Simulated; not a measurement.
# Pb2Bi2Br, PBE: a self-consistent calculation at fixed positions

Program: an electronic-structure code (development build), plane waves with its own PAW datasets. The cell is a known structure type with other elements put in, at an estimated volume. It was generated, and needn't be a real material.

## Input

Lengths are in Å, energies in eV and positions fractional. Keys for the starting density, mixing and convergence are left out.

```yaml
crystal:
  lattice:
    - [0.0, 4.45929, 0.0]
    - [4.45929, 0.0, 0.0]
    - [2.229645, 2.229645, -7.413142]
  atoms:
    - { symbol: Pb, position: [0.15, 0.15, 0.7] }
    - { symbol: Pb, position: [0.85, 0.85, 0.3] }
    - { symbol: Bi, position: [0.75, 0.25, 0.5] }
    - { symbol: Bi, position: [0.25, 0.75, 0.5] }
    - { symbol: Br, position: [0.5, 0.5, 0.0] }
kpoints:
  mp_grid: { grid: [4, 4, 3], shift: [0.5, 0.5, 0.5] }
magnetization:
  spin_polarized: false
scf:
  occupations: { method: fermi_dirac }
  lower_state_search: "off"
hamiltonian:
  pseudopotentials: { kind: paw }
  xc: pbe
basis:
  ecutwfc: 420
```

## Result

- Free energy: -51382.6216 eV per cell, -10276.5243 eV per atom (its zero depends on the PAW datasets)
- Energy extrapolated to zero smearing: -51382.5941 eV per cell
- Valence electrons: 65
- k-points at the start of the run: 16
- Spin: not polarised

Electrons near each atom are the smooth valence density's integral over a sphere (radii in Å: Pb 1.40, Bi 1.40, Br 1.40). The spheres may overlap, only waves up to 11 Å⁻¹ are summed, and the values aren't ionic charges.

| Atom | Electrons |
|---|---|
| Pb 1 | 12.39 |
| Pb 2 | 12.39 |
| Bi 3 | 13.31 |
| Bi 4 | 13.31 |
| Br 5 | 5.99 |

Long-wave Fourier components of the smooth valence density, as its integral over the cell times exp(-iG·r), in electrons:

| h k l | d, Å | Re | Im |
|---|---|---|---|
| 0 0 1 | 7.413 | -27.8 | 0.00 |
| 0 1 0 | 4.270 | 7.06 | 0.00 |
| 0 1 1 | 4.270 | 7.06 | 0.00 |
| 1 0 0 | 4.270 | 7.06 | 0.00 |
| 1 0 1 | 4.270 | 7.06 | 0.00 |
| 0 0 2 | 3.707 | 8.66 | 0.00 |
| 0 1 2 | 3.311 | -19.1 | 0.00 |
| 0 1 -1 | 3.311 | -19.1 | 0.00 |
| 1 0 2 | 3.311 | -19.1 | 0.00 |
| 1 0 -1 | 3.311 | -19.1 | 0.00 |
| 1 1 1 | 3.153 | 2.16 | 0.00 |
| 1 -1 0 | 3.153 | 2.16 | 0.00 |
| 1 1 0 | 2.902 | 13.4 | 0.00 |
| 1 1 2 | 2.902 | 13.4 | 0.00 |

This state isn't known to be the ground state.
